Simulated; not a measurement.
# Ni4Hf2, r2SCAN: a self-consistent calculation at fixed positions

Program: an electronic-structure code (development build), plane waves with its own PAW datasets. The cell is strained, with displaced atoms. It was generated, and needn't be a real material.

## Input

Lengths are in Å, energies in eV and positions fractional. Keys for the starting density, mixing and convergence are left out.

```yaml
crystal:
  lattice:
    - [0.042917, 3.486342, 3.553143]
    - [3.555004, 0.016197, 3.579863]
    - [3.531826, 3.489884, 0.039376]
  atoms:
    - { symbol: Ni, position: [0.640509, 0.557213, 0.555031] }
    - { symbol: Ni, position: [0.153836, 0.588571, 0.627834] }
    - { symbol: Ni, position: [0.591657, 0.615632, 0.165577] }
    - { symbol: Ni, position: [0.591482, 0.14075, 0.672586] }
    - { symbol: Hf, position: [0.049425, 0.013931, 0.929703] }
    - { symbol: Hf, position: [0.271627, 0.316185, 0.189702] }
kpoints:
  mp_grid: { grid: [5, 5, 5], shift: [0.5, 0.0, 0.5] }
magnetization:
  spin_polarized: false
scf:
  occupations: { method: fermi_dirac }
  lower_state_search: "off"
hamiltonian:
  pseudopotentials: { kind: paw }
  xc: r2scan
basis:
  ecutwfc: 500
```

## Result

- Free energy: -54846.2294 eV per cell, -9141.0382 eV per atom (its zero depends on the PAW datasets)
- Energy extrapolated to zero smearing: -54846.1610 eV per cell
- Valence electrons: 124
- k-points at the start of the run: 63
- Spin: not polarised

Electrons near each atom are the smooth valence density's integral over a sphere (radii in Å: Ni 1.38, Hf 1.40). The spheres may overlap, only waves up to 11 Å⁻¹ are summed, and the values aren't ionic charges.

| Atom | Electrons |
|---|---|
| Ni 1 | 18.77 |
| Ni 2 | 18.14 |
| Ni 3 | 18.41 |
| Ni 4 | 18.39 |
| Hf 5 | 24.00 |
| Hf 6 | 24.12 |

Long-wave Fourier components of the smooth valence density, as its integral over the cell times exp(-iG·r), in electrons:

| h k l | d, Å | Re | Im |
|---|---|---|---|
| 1 1 1 | 4.097 | -9.69 | 5.60 |
| 0 1 0 | 4.072 | -17.1 | -8.67 |
| 0 0 1 | 4.037 | 1.55 | 6.37 |
| 1 0 0 | 4.032 | -10.1 | -10.6 |
| 1 1 0 | 3.546 | 7.57 | 3.85 |
| 0 1 1 | 3.522 | 21.6 | 11.4 |
| 1 0 1 | 3.480 | 7.48 | -1.52 |
| 1 2 1 | 2.522 | 35.8 | -13.0 |
| 2 1 1 | 2.488 | 31.4 | -11.3 |
| 1 1 2 | 2.482 | 34.8 | -4.04 |
| 0 1 -1 | 2.479 | 23.9 | -21.7 |
| 1 0 -1 | 2.476 | 22.1 | -21.5 |
| 1 -1 0 | 2.468 | 28.7 | -2.28 |
| 2 2 1 | 2.148 | 20.0 | -21.3 |

This state isn't known to be the ground state.
